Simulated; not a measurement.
# Yb2Si2N6H5, PBE: a self-consistent calculation at fixed positions

Program: an electronic-structure code (development build), plane waves with its own PAW datasets. The cell is a crystal's, with a point defect. It was generated, and needn't be a real material.

## Input

Lengths are in Å, energies in eV and positions fractional. Keys for the starting density, mixing and convergence are left out.

```yaml
crystal:
  lattice:
    - [2.74246, 4.770277, 0.008859]
    - [-2.692981, 4.741705, -0.005878]
    - [0.018691, 0.002183, 7.030082]
  atoms:
    - { symbol: Yb, position: [0.030204, 0.972373, 0.007305] }
    - { symbol: Yb, position: [0.996694, 0.021857, 0.509382] }
    - { symbol: Si, position: [0.33465, 0.341242, 0.244739] }
    - { symbol: Si, position: [0.680973, 0.679979, 0.748382] }
    - { symbol: "N", position: [0.330524, 0.070028, 0.254427] }
    - { symbol: "N", position: [0.928636, 0.404763, 0.766714] }
    - { symbol: "N", position: [0.584155, 0.312513, 0.255195] }
    - { symbol: "N", position: [0.686605, 0.924669, 0.755445] }
    - { symbol: "N", position: [0.062984, 0.61928, 0.246686] }
    - { symbol: "N", position: [0.386603, 0.694447, 0.741786] }
    - { symbol: H, position: [0.530465, 0.909362, 0.267822] }
    - { symbol: H, position: [0.075414, 0.443629, 0.731544] }
    - { symbol: H, position: [0.574883, 0.516022, 0.242214] }
    - { symbol: H, position: [0.482223, 0.077803, 0.750306] }
    - { symbol: H, position: [0.43566, 0.482279, 0.748515] }
kpoints:
  mp_grid: { grid: [4, 4, 3], shift: [0.0, 0.0, 0.0] }
magnetization:
  spin_polarized: false
scf:
  occupations: { method: fermi_dirac }
  lower_state_search: "off"
hamiltonian:
  pseudopotentials: { kind: paw }
  xc: pbe
basis:
  ecutwfc: 420
```

## Result

- Free energy: -31241.7439 eV per cell, -2082.7829 eV per atom (its zero depends on the PAW datasets)
- Energy extrapolated to zero smearing: -31241.5562 eV per cell
- Valence electrons: 91
- k-points at the start of the run: 26
- Spin: not polarised

Electrons near each atom are the smooth valence density's integral over a sphere (radii in Å: Yb 1.40, Si 1.40, N 1.02, H 0.66). The spheres may overlap, only waves up to 11 Å⁻¹ are summed, and the values aren't ionic charges.

| Atom | Electrons |
|---|---|
| Yb 1 | 21.87 |
| Yb 2 | 21.85 |
| Si 3 | 8.47 |
| Si 4 | 8.18 |
| N 5 | 5.41 |
| N 6 | 5.53 |
| N 7 | 5.54 |
| N 8 | 5.58 |
| N 9 | 5.06 |
| N 10 | 5.30 |
| H 11 | 0.98 |
| H 12 | 1.08 |
| H 13 | 0.83 |
| H 14 | 0.99 |
| H 15 | 0.91 |

Long-wave Fourier components of the smooth valence density, as its integral over the cell times exp(-iG·r), in electrons:

| h k l | d, Å | Re | Im |
|---|---|---|---|
| 0 0 1 | 7.030 | 0.17 | 0.85 |
| 1 1 0 | 4.756 | 32.9 | -1.26 |
| 1 0 0 | 4.740 | 32.5 | -3.72 |
| 0 1 0 | 4.698 | 34.2 | 1.48 |
| 1 1 1 | 3.940 | 8.48 | 1.26 |
| 1 0 1 | 3.939 | -8.04 | -1.72 |
| 1 1 -1 | 3.938 | -9.16 | 2.37 |
| 1 0 -1 | 3.921 | 8.88 | -5.20 |
| 0 1 -1 | 3.914 | 7.62 | 5.90 |
| 0 1 1 | 3.898 | -8.42 | 5.22 |
| 0 0 2 | 3.515 | 5.36 | -2.89 |
| 1 0 2 | 2.830 | 34.9 | -5.48 |
| 1 1 2 | 2.828 | 35.9 | -7.15 |
| 1 1 -2 | 2.826 | 35.4 | 1.02 |

This state isn't known to be the ground state.
